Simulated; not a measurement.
# Se4Sr2Sn, PBE: a self-consistent calculation at fixed positions

Program: an electronic-structure code (development build), plane waves with its own PAW datasets. The cell is disordered. It was generated, and needn't be a real material.

## Input

Lengths are in Å, energies in eV and positions fractional. Keys for the starting density, mixing and convergence are left out.

```yaml
crystal:
  lattice:
    - [4.792988, 0.732432, 1.123299]
    - [-1.026856, 5.41692, 0.398542]
    - [-1.033256, -0.698776, 5.838053]
  atoms:
    - { symbol: Se, position: [0.513828, 0.813028, 0.460792] }
    - { symbol: Se, position: [0.647063, 0.201683, 0.136887] }
    - { symbol: Sr, position: [0.741196, 0.67593, 0.898231] }
    - { symbol: Sr, position: [0.012031, 0.535683, 0.382169] }
    - { symbol: Se, position: [0.848289, 0.177756, 0.737166] }
    - { symbol: Se, position: [0.445873, 0.252294, 0.532866] }
    - { symbol: Sn, position: [0.261485, 0.002971, 0.90544] }
kpoints:
  mp_grid: { grid: [4, 3, 3], shift: [0.0, 0.0, 0.5] }
magnetization:
  spin_polarized: false
scf:
  occupations: { method: gaussian, width: 0.0983 }
hamiltonian:
  pseudopotentials: { kind: paw }
  xc: pbe
basis:
  ecutwfc: 420
```

## Result

- Free energy: -34989.8265 eV per cell, -4998.5466 eV per atom (its zero depends on the PAW datasets)
- Energy extrapolated to zero smearing: -34989.8152 eV per cell
- Valence electrons: 98
- k-points at the start of the run: 19
- Spin: not polarised

Electrons near each atom are the smooth valence density's integral over a sphere (radii in Å: Se 1.40, Sr 1.40, Sn 1.40). The spheres may overlap, only waves up to 11 Å⁻¹ are summed, and the values aren't ionic charges.

| Atom | Electrons |
|---|---|
| Se 1 | 15.18 |
| Se 2 | 15.18 |
| Sr 3 | 8.20 |
| Sr 4 | 8.16 |
| Se 5 | 15.35 |
| Se 6 | 15.29 |
| Sn 7 | 12.42 |

Long-wave Fourier components of the smooth valence density, as its integral over the cell times exp(-iG·r), in electrons:

| h k l | d, Å | Re | Im |
|---|---|---|---|
| 0 0 1 | 5.965 | -9.44 | 8.91 |
| 0 1 0 | 5.527 | 16.4 | -18.8 |
| 1 0 0 | 4.973 | -21.1 | 14.2 |
| 0 1 -1 | 4.077 | 2.66 | -12.3 |
| 0 1 1 | 4.031 | 13.5 | 6.79 |
| 1 0 1 | 3.890 | 13.1 | 14.7 |
| 1 0 -1 | 3.753 | 12.6 | -3.24 |
| 1 -1 0 | 3.730 | -17.8 | -5.65 |
| 1 1 0 | 3.664 | -1.54 | -2.20 |
| 1 -1 1 | 3.214 | -2.84 | -1.57 |
| 1 1 1 | 3.150 | 22.8 | 2.13 |
| 1 -1 -1 | 3.114 | 2.24 | -21.3 |
| 1 1 -1 | 3.095 | 0.14 | -11.1 |
| 0 0 2 | 2.983 | 12.1 | 4.92 |

This state isn't known to be the ground state.
